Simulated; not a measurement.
# AlH3, PBE: a self-consistent calculation at fixed positions

Program: an electronic-structure code (development build), plane waves with its own PAW datasets. The system is an isolated atom, molecule or cluster in a periodic box.

## Input

Lengths are in Å, energies in eV and positions fractional. Keys for the starting density, mixing and convergence are left out.

```yaml
crystal:
  lattice:
    - [10.253769, 0.0, 0.0]
    - [0.0, 10.070512, 0.0]
    - [0.0, 0.0, 9.881075]
  atoms:
    - { symbol: Al, position: [0.533039182, 0.470927989, 0.501126447] }
    - { symbol: H, position: [0.603948739, 0.403258379, 0.410989522] }
    - { symbol: H, position: [0.582175184, 0.596741621, 0.589010478] }
    - { symbol: H, position: [0.396051261, 0.407650961, 0.553857208] }
kpoints:
  mp_grid: { grid: [1, 1, 1], shift: [0.0, 0.0, 0.0] }
magnetization:
  spin_polarized: false
scf:
  occupations: { method: fermi_dirac }
  lower_state_search: "off"
hamiltonian:
  pseudopotentials: { kind: paw }
  xc: pbe
basis:
  ecutwfc: 420
```

## Result

- Free energy: -583.0363 eV per cell, -145.7591 eV per atom (its zero depends on the PAW datasets)
- Energy extrapolated to zero smearing: -583.0363 eV per cell
- Valence electrons: 6
- k-points at the start of the run: 1
- Spin: not polarised

Electrons near each atom are the smooth valence density's integral over a sphere (radii in Å: Al 1.40, H 0.66). The spheres may overlap, only waves up to 11 Å⁻¹ are summed, and the values aren't ionic charges.

| Atom | Electrons |
|---|---|
| Al 1 | 2.50 |
| H 2 | 0.80 |
| H 3 | 0.67 |
| H 4 | 0.67 |

Long-wave Fourier components of the smooth valence density, as its integral over the cell times exp(-iG·r), in electrons:

| h k l | d, Å | Re | Im |
|---|---|---|---|
| 1 0 0 | 10.254 | -4.87 | 0.99 |
| 0 1 0 | 10.070 | -4.90 | -1.02 |
| 0 0 1 | 9.881 | -5.13 | 0.43 |
| 1 1 0 | 7.185 | 3.72 | -0.03 |
| 1 -1 0 | 7.185 | 4.26 | -1.59 |
| 1 0 1 | 7.115 | 4.51 | -1.15 |
| 1 0 -1 | 7.115 | 3.83 | -0.38 |
| 0 1 1 | 7.053 | 3.67 | 0.55 |
| 0 1 -1 | 7.053 | 4.73 | 1.26 |
| 1 1 1 | 5.811 | -3.01 | -0.23 |
| 1 1 -1 | 5.811 | -3.33 | 0.10 |
| 1 -1 1 | 5.811 | -4.38 | 2.13 |
| 1 -1 -1 | 5.811 | -2.97 | 0.51 |
| 2 0 0 | 5.127 | 2.32 | -1.43 |

This state isn't known to be the ground state.
